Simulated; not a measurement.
# Te2, PBE: a self-consistent calculation at fixed positions

Program: an electronic-structure code (development build), plane waves with its own PAW datasets. The system is an isolated atom, molecule or cluster in a periodic box.

## Input

Lengths are in Å, energies in eV and positions fractional. Keys for the starting density, mixing and convergence are left out.

```yaml
crystal:
  lattice:
    - [10.634512, 0.0, 0.0]
    - [0.0, 8.037329, 0.0]
    - [0.0, 0.0, 7.386856]
  atoms:
    - { symbol: Te, position: [0.425463, 0.728012, 0.184879] }
    - { symbol: Te, position: [0.685516, 0.671401, 0.995515] }
kpoints:
  mp_grid: { grid: [1, 1, 1], shift: [0.0, 0.0, 0.0] }
magnetization:
  spin_polarized: false
scf:
  occupations: { method: fermi_dirac }
  lower_state_search: "off"
hamiltonian:
  pseudopotentials: { kind: paw }
  xc: pbe
basis:
  ecutwfc: 420
```

## Result

- Free energy: -13957.1700 eV per cell, -6978.5850 eV per atom (its zero depends on the PAW datasets)
- Energy extrapolated to zero smearing: -13957.0311 eV per cell
- Valence electrons: 32
- k-points at the start of the run: 1
- Spin: not polarised

Electrons near each atom are the smooth valence density's integral over a sphere (radii in Å: Te 1.40). The spheres may overlap, only waves up to 11 Å⁻¹ are summed, and the values aren't ionic charges.

| Atom | Electrons |
|---|---|
| Te 1 | 13.82 |
| Te 2 | 13.81 |

Long-wave Fourier components of the smooth valence density, as its integral over the cell times exp(-iG·r), in electrons:

| h k l | d, Å | Re | Im |
|---|---|---|---|
| 1 0 0 | 10.634 | -19.6 | 7.13 |
| 0 1 0 | 8.037 | -8.92 | 27.3 |
| 0 0 1 | 7.387 | 20.1 | -12.8 |
| 1 1 0 | 6.412 | -0.73 | -22.3 |
| 1 -1 0 | 6.412 | 9.40 | 12.0 |
| 1 0 1 | 6.067 | -16.2 | 21.1 |
| 1 0 -1 | 6.067 | -4.39 | -0.97 |
| 0 1 1 | 5.439 | 4.70 | 18.3 |
| 0 1 -1 | 5.439 | -18.6 | 15.3 |
| 2 0 0 | 5.317 | -1.16 | 0.97 |
| 1 1 1 | 4.842 | -14.2 | -20.7 |
| 1 1 -1 | 4.842 | 4.30 | -7.27 |
| 1 -1 1 | 4.842 | 21.8 | 7.71 |
| 1 -1 -1 | 4.842 | -0.03 | -0.34 |

This state isn't known to be the ground state.
